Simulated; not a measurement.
# Lu4In4Rh4, r2SCAN: a self-consistent calculation at fixed positions

Program: an electronic-structure code (development build), plane waves with its own PAW datasets. The cell is disordered. It was generated, and needn't be a real material.

## Input

Lengths are in Å, energies in eV and positions fractional. Keys for the starting density, mixing and convergence are left out.

```yaml
crystal:
  lattice:
    - [7.314236, -0.494463, -0.533748]
    - [-1.788029, 6.271813, 0.300441]
    - [-0.304298, 0.08909, 5.556031]
  atoms:
    - { symbol: Lu, position: [0.888575, 0.670243, 0.427012] }
    - { symbol: Lu, position: [0.170453, 0.146846, 0.371112] }
    - { symbol: Lu, position: [0.959819, 0.890719, 0.91618] }
    - { symbol: Lu, position: [0.809799, 0.296861, 0.074852] }
    - { symbol: In, position: [0.895777, 0.235034, 0.609299] }
    - { symbol: In, position: [0.57345, 0.604388, 0.791311] }
    - { symbol: In, position: [0.223566, 0.68384, 0.21365] }
    - { symbol: In, position: [0.301825, 0.786665, 0.770321] }
    - { symbol: Rh, position: [0.555948, 0.254177, 0.587167] }
    - { symbol: Rh, position: [0.34975, 0.187859, 0.941901] }
    - { symbol: Rh, position: [0.562483, 0.885515, 0.439703] }
    - { symbol: Rh, position: [0.49163, 0.509373, 0.233262] }
kpoints:
  mp_grid: { grid: [3, 3, 3], shift: [0.0, 0.5, 0.0] }
magnetization:
  spin_polarized: false
scf:
  occupations: { method: fermi_dirac }
  lower_state_search: "off"
hamiltonian:
  pseudopotentials: { kind: paw }
  xc: r2scan
basis:
  ecutwfc: 500
```

## Result

- Free energy: -107083.7346 eV per cell, -8923.6446 eV per atom (its zero depends on the PAW datasets)
- Energy extrapolated to zero smearing: -107083.5805 eV per cell
- Valence electrons: 220
- k-points at the start of the run: 14
- Spin: not polarised

Electrons near each atom are the smooth valence density's integral over a sphere (radii in Å: Lu 1.40, In 1.40, Rh 1.40). The spheres may overlap, only waves up to 11 Å⁻¹ are summed, and the values aren't ionic charges.

| Atom | Electrons |
|---|---|
| Lu 1 | 23.06 |
| Lu 2 | 23.01 |
| Lu 3 | 23.09 |
| Lu 4 | 22.86 |
| In 5 | 11.86 |
| In 6 | 11.84 |
| In 7 | 11.80 |
| In 8 | 11.68 |
| Rh 9 | 16.48 |
| Rh 10 | 16.30 |
| Rh 11 | 16.33 |
| Rh 12 | 16.45 |

Long-wave Fourier components of the smooth valence density, as the integral over the cell of the density times exp(-iG·r), in electrons:

| h k l | d, Å | Re | Im |
|---|---|---|---|
| 1 0 0 | 6.870 | 2.69 | 9.42 |
| 0 1 0 | 6.135 | 5.48 | -6.90 |
| 1 -1 0 | 5.600 | 18.9 | -28.9 |
| 0 0 1 | 5.516 | -9.03 | -14.1 |
| 1 0 -1 | 4.550 | 15.3 | 2.74 |
| 1 -1 -1 | 4.191 | -4.26 | 1.04 |
| 0 1 1 | 4.175 | -4.12 | 9.26 |
| 1 0 1 | 4.089 | 1.79 | -10.8 |
| 0 1 -1 | 4.032 | 3.50 | -23.0 |
| 1 1 0 | 3.964 | 19.5 | -11.4 |
| 1 -1 1 | 3.712 | 5.11 | -4.78 |
| 2 -1 0 | 3.545 | 3.45 | -31.5 |
| 2 0 0 | 3.435 | 14.1 | 24.3 |
| 1 1 -1 | 3.282 | 48.1 | -1.60 |

This state isn't known to be the ground state.
